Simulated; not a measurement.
# PrAg2Si2, PBE: a self-consistent calculation at fixed positions

Program: an electronic-structure code (development build), plane waves with its own PAW datasets. The cell is strained, with displaced atoms. It was generated, and needn't be a real material.

## Input

Lengths are in Å, energies in eV and positions fractional. Keys for the starting density, mixing and convergence are left out.

```yaml
crystal:
  lattice:
    - [0.004914, 4.200563, -0.00499]
    - [4.223828, 0.004914, -0.016586]
    - [2.135284, 2.10903, -5.304666]
  atoms:
    - { symbol: Pr, position: [0.982008, 0.081931, 0.983919] }
    - { symbol: Ag, position: [0.713586, 0.244866, 0.508278] }
    - { symbol: Ag, position: [0.256062, 0.714918, 0.505827] }
    - { symbol: Si, position: [0.383105, 0.35249, 0.265051] }
    - { symbol: Si, position: [0.639002, 0.594865, 0.792546] }
kpoints:
  mp_grid: { grid: [5, 5, 4], shift: [0.0, 0.0, 0.5] }
magnetization:
  spin_polarized: true
scf:
  occupations: { method: methfessel_paxton, width: 0.0393 }
hamiltonian:
  pseudopotentials: { kind: paw }
  xc: pbe
basis:
  ecutwfc: 420
```

## Result

- Free energy: -23388.3529 eV per cell, -4677.6706 eV per atom (its zero depends on the PAW datasets)
- Energy extrapolated to zero smearing: -23388.3529 eV per cell
- Valence electrons: 59
- k-points at the start of the run: 50
- Spin: collinear
- Total spin moment of the cell: about 2.1 μB

Electrons near each atom are the smooth valence density's integral over a sphere (radii in Å: Pr 1.40, Ag 1.40, Si 1.40). The spheres may overlap, only waves up to 11 Å⁻¹ are summed, and the values aren't ionic charges. The spin moments are the program's own, from other spheres that don't overlap.

| Atom | Electrons | Spin moment, μB |
|---|---|---|
| Pr 1 | 10.49 | 2.01 |
| Ag 2 | 18.38 | -0.01 |
| Ag 3 | 18.38 | -0.01 |
| Si 4 | 3.65 | -0.01 |
| Si 5 | 3.50 | -0.01 |

Long-wave Fourier components of the smooth valence density, as its integral over the cell times exp(-iG·r), in electrons:

| h k l | d, Å | Re | Im |
|---|---|---|---|
| 0 0 1 | 5.294 | -22.8 | 2.35 |
| 0 1 1 | 3.934 | 7.11 | -2.86 |
| 0 1 0 | 3.913 | 1.13 | -4.65 |
| 1 0 1 | 3.908 | 8.27 | 2.60 |
| 1 0 0 | 3.901 | 1.02 | 0.71 |
| 1 1 1 | 2.982 | -17.3 | -6.29 |
| 1 -1 0 | 2.975 | -18.0 | 3.46 |
| 0 1 2 | 2.719 | 2.94 | -1.77 |
| 1 0 2 | 2.705 | 2.52 | 1.13 |
| 1 0 -1 | 2.699 | 8.97 | 0.63 |
| 0 1 -1 | 2.698 | 6.70 | -2.10 |
| 0 0 2 | 2.647 | 25.8 | -0.52 |
| 1 1 2 | 2.606 | 26.8 | 2.08 |
| 1 -1 -1 | 2.598 | 25.6 | 2.50 |

This state isn't known to be the ground state. An open f shell has many self-consistent states, and a run often ends in a higher one.
